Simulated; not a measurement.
# PdRb2Br6, r2SCAN: a self-consistent calculation at fixed positions

Program: an electronic-structure code (development build), plane waves with its own PAW datasets. The cell is a slab in vacuum. It was generated, and needn't be a real material.

## Input

Lengths are in Å, energies in eV and positions fractional. Keys for the starting density, mixing and convergence are left out.

```yaml
crystal:
  lattice:
    - [7.120072, 0.0, 0.0]
    - [-0.0019, -10.096147, 0.0]
    - [0.0, 0.0, 19.06460399]
  atoms:
    - { symbol: Pd, position: [0.36174, 0.365158, 0.54665493], spin: 1.0 }
    - { symbol: Rb, position: [0.875575, 0.626943, 0.54668485] }
    - { symbol: Rb, position: [0.88713, 0.135568, 0.53740459] }
    - { symbol: Br, position: [0.375755, 0.611279, 0.55414757] }
    - { symbol: Br, position: [0.611101, 0.367722, 0.45826791] }
    - { symbol: Br, position: [0.378296, 0.128094, 0.53938957] }
    - { symbol: Br, position: [0.605666, 0.877196, 0.45910672] }
    - { symbol: Br, position: [0.12564, 0.87187, 0.46204052] }
    - { symbol: Br, position: [0.132486, 0.376418, 0.44585243] }
kpoints:
  mp_grid: { grid: [3, 2, 1], shift: [0.0, 0.0, 0.0] }
magnetization:
  spin_polarized: true
scf:
  occupations: { method: fermi_dirac }
hamiltonian:
  pseudopotentials: { kind: paw }
  xc: r2scan
efield:
  axis: 3
  dipole_correction: true
basis:
  ecutwfc: 500
```

## Result

- Free energy: -30304.9028 eV per cell, -3367.2114 eV per atom (its zero depends on the PAW datasets)
- Energy extrapolated to zero smearing: -30304.8000 eV per cell
- Valence electrons: 78
- k-points at the start of the run: 4
- Spin: collinear, with every site's spin moment under 0.01 μB

Electrons near each atom are the smooth valence density's integral over a sphere (radii in Å: Pd 1.40, Rb 1.40, Br 1.40). The spheres may overlap, only waves up to 11 Å⁻¹ are summed, and the values aren't ionic charges.

| Atom | Electrons |
|---|---|
| Pd 1 | 17.22 |
| Rb 2 | 7.44 |
| Rb 3 | 7.45 |
| Br 4 | 6.06 |
| Br 5 | 6.03 |
| Br 6 | 6.08 |
| Br 7 | 5.89 |
| Br 8 | 5.90 |
| Br 9 | 5.99 |

Long-wave Fourier components of the smooth valence density, as its integral over the cell times exp(-iG·r), in electrons:

| h k l | d, Å | Re | Im |
|---|---|---|---|
| 0 0 1 | 19.065 | -73.4 | 5.97 |
| 0 1 0 | 10.096 | -11.9 | -13.6 |
| 0 0 2 | 9.532 | 60.9 | -11.1 |
| 0 1 1 | 8.922 | 13.6 | 9.16 |
| 0 1 -1 | 8.922 | 8.21 | 16.7 |
| 1 0 0 | 7.120 | -9.55 | -12.2 |
| 0 1 2 | 6.931 | -13.4 | -4.20 |
| 0 1 -2 | 6.931 | -3.05 | -18.0 |
| 1 0 1 | 6.670 | 11.9 | 8.55 |
| 1 0 -1 | 6.670 | 6.01 | 14.1 |
| 0 0 3 | 6.355 | -43.5 | 14.6 |
| 1 -1 0 | 5.819 | 15.9 | 0.30 |
| 1 1 0 | 5.818 | -2.28 | 15.9 |
| 1 0 2 | 5.704 | -12.6 | -3.98 |

A later search on this cell and these settings reached a state 1.8 meV per atom lower, so the state above isn't the ground state.
